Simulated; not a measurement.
# YbS, a composed functional: a self-consistent calculation at fixed positions

Program: an electronic-structure code (development build), plane waves with its own PAW datasets. The cell is a known structure type with other elements put in, at an estimated volume. It was generated, and needn't be a real material.

## Input

Lengths are in Å, energies in eV and positions fractional. Keys for the starting density, mixing and convergence are left out.

```yaml
crystal:
  lattice:
    - [0.0, 2.668675, 2.668675]
    - [2.668675, 0.0, 2.668675]
    - [2.668675, 2.668675, 0.0]
  atoms:
    - { symbol: Yb, position: [0.0, 0.0, 0.0], spin: 1.0 }
    - { symbol: S, position: [0.5, 0.5, 0.5] }
kpoints:
  mp_grid: { grid: [4, 4, 4], shift: [0, 0, 0] }
magnetization:
  spin_polarized: true
scf:
  occupations: { method: fermi_dirac }
hamiltonian:
  pseudopotentials: { kind: paw }
  xc:
    exchange: hjs_pbesol
    correlation: pbesol
    exx: { coeff: 0.209, omega: 0.187 }
basis:
  ecutwfc: 420
```

## Result

The hybrid ran on the mesh above. Its free energy and density were then corrected to a 6×6×6 mesh, by adding the change that a PBEsol run showed between the two meshes.

- Free energy: -14595.1943 eV per cell, -7297.5971 eV per atom (its zero depends on the PAW datasets)
- Valence electrons: 30
- k-points at the start of the run: 8
- Spin: collinear, with every site's spin moment under 0.01 μB

Electrons near each atom are the smooth valence density's integral over a sphere (radii in Å: Yb 1.40, S 1.32). The spheres may overlap, only waves up to 11 Å⁻¹ are summed, and the values aren't ionic charges.

| Atom | Electrons |
|---|---|
| Yb 1 | 22.32 |
| S 2 | 5.61 |

Long-wave Fourier components of the smooth valence density, as its integral over the cell times exp(-iG·r), in electrons:

| h k l | d, Å | Re | Im |
|---|---|---|---|
| 0 0 1 | 3.082 | 14.0 | 0.00 |
| 0 1 0 | 3.082 | 14.0 | 0.00 |
| 1 0 0 | 3.082 | 14.0 | 0.00 |
| 1 1 1 | 3.082 | 14.0 | 0.00 |
| 0 1 1 | 2.669 | 17.5 | 0.00 |
| 1 0 1 | 2.669 | 17.5 | 0.00 |
| 1 1 0 | 2.669 | 17.5 | 0.00 |
| 0 1 -1 | 1.887 | 11.8 | 0.00 |
| 1 0 -1 | 1.887 | 11.8 | 0.00 |
| 1 1 2 | 1.887 | 11.8 | 0.00 |
| 1 2 1 | 1.887 | 11.8 | 0.00 |
| 1 -1 0 | 1.887 | 11.8 | 0.00 |
| 2 1 1 | 1.887 | 11.8 | 0.00 |
| 0 1 2 | 1.609 | 8.95 | 0.00 |

This state isn't known to be the ground state.
